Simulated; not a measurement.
# Tl5Y, PBE: a self-consistent calculation at fixed positions

Program: an electronic-structure code (development build), plane waves with its own PAW datasets. The cell is a known structure type with other elements put in, then strained and with its atoms displaced. It was generated, and needn't be a real material.

## Input

Lengths are in Å, energies in eV and positions fractional. Keys for the starting density, mixing and convergence are left out.

```yaml
crystal:
  lattice:
    - [3.083082, 5.351544, 0.052743]
    - [-3.167537, 5.400305, 0.076383]
    - [-0.019708, 0.062151, 5.168366]
  atoms:
    - { symbol: Tl, position: [0.48348, 0.489785, 0.48464] }
    - { symbol: Tl, position: [0.437708, 0.965376, 0.581072] }
    - { symbol: Tl, position: [0.960234, 0.571269, 0.511057] }
    - { symbol: "Y", position: [0.012003, 0.055836, 0.090886] }
    - { symbol: Tl, position: [0.373695, 0.2723, 0.063008] }
    - { symbol: Tl, position: [0.679313, 0.715457, 0.990885] }
kpoints:
  mp_grid: { grid: [4, 4, 4], shift: [0.0, 0.5, 0.5] }
magnetization:
  spin_polarized: false
scf:
  occupations: { method: fermi_dirac }
  lower_state_search: "off"
hamiltonian:
  pseudopotentials: { kind: paw }
  xc: pbe
basis:
  ecutwfc: 420
```

## Result

- Free energy: -61067.2409 eV per cell, -10177.8735 eV per atom (its zero depends on the PAW datasets)
- Energy extrapolated to zero smearing: -61067.1826 eV per cell
- Valence electrons: 76
- k-points at the start of the run: 32
- Spin: not polarised

Electrons near each atom are the smooth valence density's integral over a sphere (radii in Å: Tl 1.40, Y 1.40). The spheres may overlap, only waves up to 11 Å⁻¹ are summed, and the values aren't ionic charges.

| Atom | Electrons |
|---|---|
| Tl 1 | 11.35 |
| Tl 2 | 11.46 |
| Tl 3 | 11.36 |
| Y 4 | 8.69 |
| Tl 5 | 11.38 |
| Tl 6 | 11.45 |

Long-wave Fourier components of the smooth valence density, as its integral over the cell times exp(-iG·r), in electrons:

| h k l | d, Å | Re | Im |
|---|---|---|---|
| 0 1 0 | 5.440 | -5.68 | 3.09 |
| 1 1 0 | 5.374 | -15.7 | -3.72 |
| 1 0 0 | 5.367 | -13.5 | -1.13 |
| 0 0 1 | 5.167 | -2.91 | -3.03 |
| 0 1 1 | 3.781 | 4.86 | -4.74 |
| 1 1 1 | 3.770 | 3.29 | -6.44 |
| 1 0 1 | 3.733 | 1.57 | -0.56 |
| 0 1 -1 | 3.712 | 16.9 | -7.43 |
| 1 0 -1 | 3.712 | 4.88 | 7.03 |
| 1 1 -1 | 3.681 | -4.30 | 6.12 |
| 1 2 0 | 3.129 | 9.42 | -16.2 |
| 1 -1 0 | 3.125 | 12.5 | -6.82 |
| 2 1 0 | 3.088 | 7.75 | -2.88 |
| 0 2 0 | 2.720 | 7.56 | -5.27 |

This state isn't known to be the ground state.
